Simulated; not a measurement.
# Ga4Sr4Ca4, a composed functional: a self-consistent calculation at fixed positions

Program: an electronic-structure code (development build), plane waves with its own PAW datasets. The cell is a known structure type with other elements put in, then strained and with its atoms displaced. It was generated, and needn't be a real material.

## Input

Lengths are in Å, energies in eV and positions fractional. Keys for the starting density, mixing and convergence are left out.

```yaml
crystal:
  lattice:
    - [8.421353, -0.250144, 0.056018]
    - [-0.15253, 5.19077, -0.024538]
    - [0.063356, -0.045513, 9.301304]
  atoms:
    - { symbol: Ga, position: [0.245553, 0.284948, 0.411964] }
    - { symbol: Ga, position: [0.227578, 0.728586, 0.889332] }
    - { symbol: Ga, position: [0.775285, 0.216179, 0.096702] }
    - { symbol: Ga, position: [0.715199, 0.756338, 0.616669] }
    - { symbol: Sr, position: [0.039765, 0.269834, 0.676936] }
    - { symbol: Sr, position: [0.478679, 0.72758, 0.175375] }
    - { symbol: Sr, position: [0.547483, 0.272771, 0.817049] }
    - { symbol: Sr, position: [0.959274, 0.728045, 0.3262] }
    - { symbol: Ca, position: [0.138335, 0.266696, 0.098601] }
    - { symbol: Ca, position: [0.321742, 0.757946, 0.559469] }
    - { symbol: Ca, position: [0.646556, 0.234092, 0.427462] }
    - { symbol: Ca, position: [0.867618, 0.777604, 0.9228] }
kpoints:
  mp_grid: { grid: [2, 4, 2], shift: [0.5, 0.5, 0.5] }
magnetization:
  spin_polarized: false
scf:
  occupations: { method: fermi_dirac }
  lower_state_search: "off"
hamiltonian:
  pseudopotentials: { kind: paw }
  xc:
    exchange: { pbe: { weight: 1.0, kappa: 1.223, mu: 0.1651 } }
    correlation: pbe
basis:
  ecutwfc: 420
```

## Result

- Free energy: -36315.2817 eV per cell, -3026.2735 eV per atom (its zero depends on the PAW datasets)
- Energy extrapolated to zero smearing: -36315.0502 eV per cell
- Valence electrons: 132
- k-points at the start of the run: 8
- Spin: not polarised

Electrons near each atom are the smooth valence density's integral over a sphere (radii in Å: Ga 1.40, Sr 1.40, Ca 1.40). The spheres may overlap, only waves up to 11 Å⁻¹ are summed, and the values aren't ionic charges.

| Atom | Electrons |
|---|---|
| Ga 1 | 11.93 |
| Ga 2 | 11.82 |
| Ga 3 | 11.88 |
| Ga 4 | 11.83 |
| Sr 5 | 8.02 |
| Sr 6 | 7.97 |
| Sr 7 | 7.99 |
| Sr 8 | 7.99 |
| Ca 9 | 8.42 |
| Ca 10 | 8.44 |
| Ca 11 | 8.39 |
| Ca 12 | 8.43 |

Long-wave Fourier components of the smooth valence density, as its integral over the cell times exp(-iG·r), in electrons:

| h k l | d, Å | Re | Im |
|---|---|---|---|
| 0 0 1 | 9.300 | -1.66 | 1.19 |
| 1 0 0 | 8.410 | 3.81 | -0.03 |
| 1 0 1 | 6.279 | 7.95 | 2.52 |
| 1 0 -1 | 6.198 | 8.39 | 5.20 |
| 0 1 0 | 5.184 | -3.42 | 0.31 |
| 0 0 2 | 4.650 | 11.9 | -0.96 |
| 0 1 -1 | 4.545 | 17.7 | 0.71 |
| 1 -1 0 | 4.534 | -1.03 | 9.92 |
| 0 1 1 | 4.511 | -13.7 | 1.02 |
| 1 1 0 | 4.301 | 0.82 | 6.33 |
| 2 0 0 | 4.205 | -26.5 | -7.76 |
| 1 -1 1 | 4.099 | -9.31 | 0.44 |
| 1 0 2 | 4.092 | 18.0 | -1.17 |
| 1 -1 -1 | 4.052 | -17.2 | 1.14 |

This state isn't known to be the ground state.
